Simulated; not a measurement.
# DyCl2, PBE +U with spin-orbit coupling: a self-consistent calculation at fixed positions

Program: an electronic-structure code (development build), plane waves with its own PAW datasets. The cell is a known structure type with other elements put in, at an estimated volume, with no exact symmetry. It was generated, and needn't be a real material.

## Input

Lengths are in Å, energies in eV and positions fractional. Keys for the starting density, mixing and convergence are left out.

```yaml
crystal:
  lattice:
    - [0.0, 3.31687107, 3.31687107]
    - [3.31687107, 0.0, 3.31687107]
    - [3.31687107, 3.31687107, 0.0]
  atoms:
    - { symbol: Dy, position: [0.002364896, 0.006308314, 0.988439194] }
    - { symbol: Cl, position: [0.24751997, 0.246597646, 0.250658505] }
    - { symbol: Cl, position: [0.747613884, 0.749515662, 0.748775409] }
kpoints:
  mp_grid: { grid: [5, 5, 5], shift: [0.0, 0.0, 0.0] }
magnetization:
  noncollinear: true
  spin_orbit: true
scf:
  occupations: { method: fermi_dirac, width: 0.0107 }
hamiltonian:
  pseudopotentials: { kind: paw_fr }
  xc: pbe
  hubbard:
    projectors: all-electron-ortho-atomic
    sites: [{ species: Dy, l: f, u_eff: 2.82 }]
    double_counting: amf
basis:
  ecutwfc: 420
```

## Result

- Free energy: -12783.9154 eV per cell, -4261.3051 eV per atom (its zero depends on the PAW datasets)
- Energy extrapolated to zero smearing: -12783.9154 eV per cell
- Valence electrons: 34
- k-points at the start of the run: 63
- Spin: spinor wavefunctions, with every site's spin moment under 0.01 μB

Electrons near each atom are the smooth valence density's integral over a sphere (radii in Å: Dy 1.40, Cl 1.28). The spheres may overlap, only waves up to 11 Å⁻¹ are summed, and the values aren't ionic charges.

| Atom | Electrons |
|---|---|
| Dy 1 | 17.91 |
| Cl 2 | 6.30 |
| Cl 3 | 6.30 |

Eigenvalues of the Hubbard occupation matrices (spin and orbital together):

- Dy 1 4f: 0.00 0.00 0.01 0.01 0.99 0.99 0.99 0.99 1.00 1.00 1.00 1.00 1.00 1.00

Long-wave Fourier components of the smooth valence density, as the integral over the cell of the density times exp(-iG·r), in electrons:

| h k l | d, Å | Re | Im |
|---|---|---|---|
| 0 0 1 | 3.830 | 14.7 | 1.07 |
| 0 1 0 | 3.830 | 14.8 | -0.58 |
| 1 0 0 | 3.830 | 14.8 | -0.22 |
| 1 1 1 | 3.830 | 14.7 | 0.27 |
| 0 1 1 | 3.317 | 5.54 | 0.34 |
| 1 0 1 | 3.317 | 5.53 | 0.66 |
| 1 1 0 | 3.317 | 5.53 | -0.98 |
| 0 1 -1 | 2.345 | 14.9 | -1.13 |
| 1 0 -1 | 2.345 | 14.9 | -0.86 |
| 1 1 2 | 2.345 | 14.9 | 1.09 |
| 1 2 1 | 2.345 | 15.0 | -0.04 |
| 1 -1 0 | 2.345 | 15.0 | 0.27 |
| 2 1 1 | 2.345 | 15.0 | 0.23 |
| 0 1 2 | 2.000 | 8.76 | 0.92 |

A later search on this cell and these settings reached a state 613 meV per atom lower, so the state above isn't the ground state. An open f shell has many self-consistent states, and a run often ends in a higher one.
